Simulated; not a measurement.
# PLa, HSE06 with spin-orbit coupling: a self-consistent calculation at fixed positions

Program: an electronic-structure code (development build), plane waves with its own PAW datasets. The cell is a known structure type with other elements put in, then strained and with its atoms displaced. It was generated, and needn't be a real material.

## Input

Lengths are in Å, energies in eV and positions fractional. Keys for the starting density, mixing and convergence are left out.

```yaml
crystal:
  lattice:
    - [3.987006, -0.120794, 0.03875]
    - [-0.120794, 4.042843, -0.01335]
    - [0.03875, -0.01335, 3.87263]
  atoms:
    - { symbol: P, position: [0.982996, 0.012344, 0.019413] }
    - { symbol: La, position: [0.514468, 0.521116, 0.556528] }
kpoints:
  mp_grid: { grid: [3, 3, 3], shift: [0, 0, 0] }
magnetization:
  noncollinear: true
  spin_orbit: true
scf:
  occupations: { method: fermi_dirac }
hamiltonian:
  pseudopotentials: { kind: paw_fr }
  xc: hse06
basis:
  ecutwfc: 420
```

## Result

The hybrid ran on the mesh above. Its free energy and density were then corrected to a 5×5×5 mesh, by adding the change that a PBE run showed between the two meshes.

- Free energy: -7011.1148 eV per cell, -3505.5574 eV per atom (its zero depends on the PAW datasets)
- Valence electrons: 16
- k-points at the start of the run: 14
- Spin: spinor wavefunctions, with every site's spin moment under 0.01 μB

Electrons near each atom are the smooth valence density's integral over a sphere (radii in Å: P 1.39, La 1.40). The spheres may overlap, only waves up to 11 Å⁻¹ are summed, and the values aren't ionic charges.

| Atom | Electrons |
|---|---|
| P 1 | 4.27 |
| La 2 | 7.99 |

Long-wave Fourier components of the smooth valence density, as its integral over the cell times exp(-iG·r), in electrons:

| h k l | d, Å | Re | Im |
|---|---|---|---|
| 0 1 0 | 4.037 | -2.76 | 0.55 |
| 1 0 0 | 3.981 | -2.76 | 0.87 |
| 0 0 1 | 3.872 | -2.36 | 1.62 |
| 1 -1 0 | 2.924 | 5.43 | 0.47 |
| 1 0 1 | 2.803 | 4.63 | -1.52 |
| 0 1 -1 | 2.803 | 4.88 | 0.83 |
| 0 1 1 | 2.786 | 4.47 | -1.89 |
| 1 1 0 | 2.753 | 4.66 | -0.70 |
| 1 0 -1 | 2.749 | 4.61 | 1.19 |
| 1 -1 1 | 2.354 | -1.66 | 0.80 |
| 1 -1 -1 | 2.313 | -1.59 | -0.72 |
| 1 1 1 | 2.254 | -1.39 | 1.18 |
| 1 1 -1 | 2.234 | -1.69 | -0.23 |
| 0 2 0 | 2.019 | 1.59 | -0.41 |

This state isn't known to be the ground state.
